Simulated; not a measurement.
# Cl6Ru2, r2SCAN: a self-consistent calculation at fixed positions

Program: an electronic-structure code (development build), plane waves with its own PAW datasets. The cell is a known structure type with other elements put in, then strained and with its atoms displaced. It was generated, and needn't be a real material.

## Input

Lengths are in Å, energies in eV and positions fractional. Keys for the starting density, mixing and convergence are left out.

```yaml
crystal:
  lattice:
    - [3.063742, 5.24443, 0.019998]
    - [-3.088348, 5.258636, 0.083883]
    - [-0.057651, 0.054123, 5.491011]
  atoms:
    - { symbol: Cl, position: [0.27735, 0.719251, 0.186297] }
    - { symbol: Cl, position: [0.329266, 0.961492, 0.718052] }
    - { symbol: Cl, position: [0.050017, 0.26286, 0.265111] }
    - { symbol: Cl, position: [0.705665, 0.249204, 0.756605] }
    - { symbol: Cl, position: [0.717948, 0.002299, 0.235078] }
    - { symbol: Cl, position: [0.043788, 0.64285, 0.752711] }
    - { symbol: Ru, position: [0.007988, 0.999462, 0.997215] }
    - { symbol: Ru, position: [0.979737, 0.001196, 0.517543] }
kpoints:
  mp_grid: { grid: [4, 4, 4], shift: [0.0, 0.5, 0.5] }
magnetization:
  spin_polarized: false
scf:
  occupations: { method: fermi_dirac }
  lower_state_search: "off"
hamiltonian:
  pseudopotentials: { kind: paw }
  xc: r2scan
basis:
  ecutwfc: 500
```

## Result

- Free energy: -18285.4718 eV per cell, -2285.6840 eV per atom (its zero depends on the PAW datasets)
- Energy extrapolated to zero smearing: -18285.3846 eV per cell
- Valence electrons: 74
- k-points at the start of the run: 32
- Spin: not polarised

Electrons near each atom are the smooth valence density's integral over a sphere (radii in Å: Cl 1.28, Ru 1.40). The spheres may overlap, only waves up to 11 Å⁻¹ are summed, and the values aren't ionic charges.

| Atom | Electrons |
|---|---|
| Cl 1 | 6.66 |
| Cl 2 | 6.32 |
| Cl 3 | 6.34 |
| Cl 4 | 6.61 |
| Cl 5 | 6.48 |
| Cl 6 | 6.24 |
| Ru 7 | 16.11 |
| Ru 8 | 15.70 |

Long-wave Fourier components of the smooth valence density, as the integral over the cell of the density times exp(-iG·r), in electrons:

| h k l | d, Å | Re | Im |
|---|---|---|---|
| 0 0 1 | 5.489 | 1.47 | 2.13 |
| 0 1 0 | 5.318 | 32.5 | -0.02 |
| 1 0 0 | 5.298 | 30.8 | -1.80 |
| 1 1 0 | 5.251 | 30.5 | 2.67 |
| 0 1 1 | 3.874 | -1.30 | 1.60 |
| 1 1 1 | 3.832 | 1.45 | 1.25 |
| 1 0 -1 | 3.827 | 0.23 | -2.05 |
| 1 0 1 | 3.797 | -0.59 | -2.46 |
| 0 1 -1 | 3.767 | -0.18 | 2.28 |
| 1 1 -1 | 3.758 | 3.22 | -1.34 |
| 1 -1 0 | 3.075 | 7.47 | 3.28 |
| 1 2 0 | 3.048 | 14.2 | -0.85 |
| 2 1 0 | 3.037 | 8.18 | 2.85 |
| 0 0 2 | 2.745 | 0.40 | -4.74 |

This state isn't known to be the ground state.
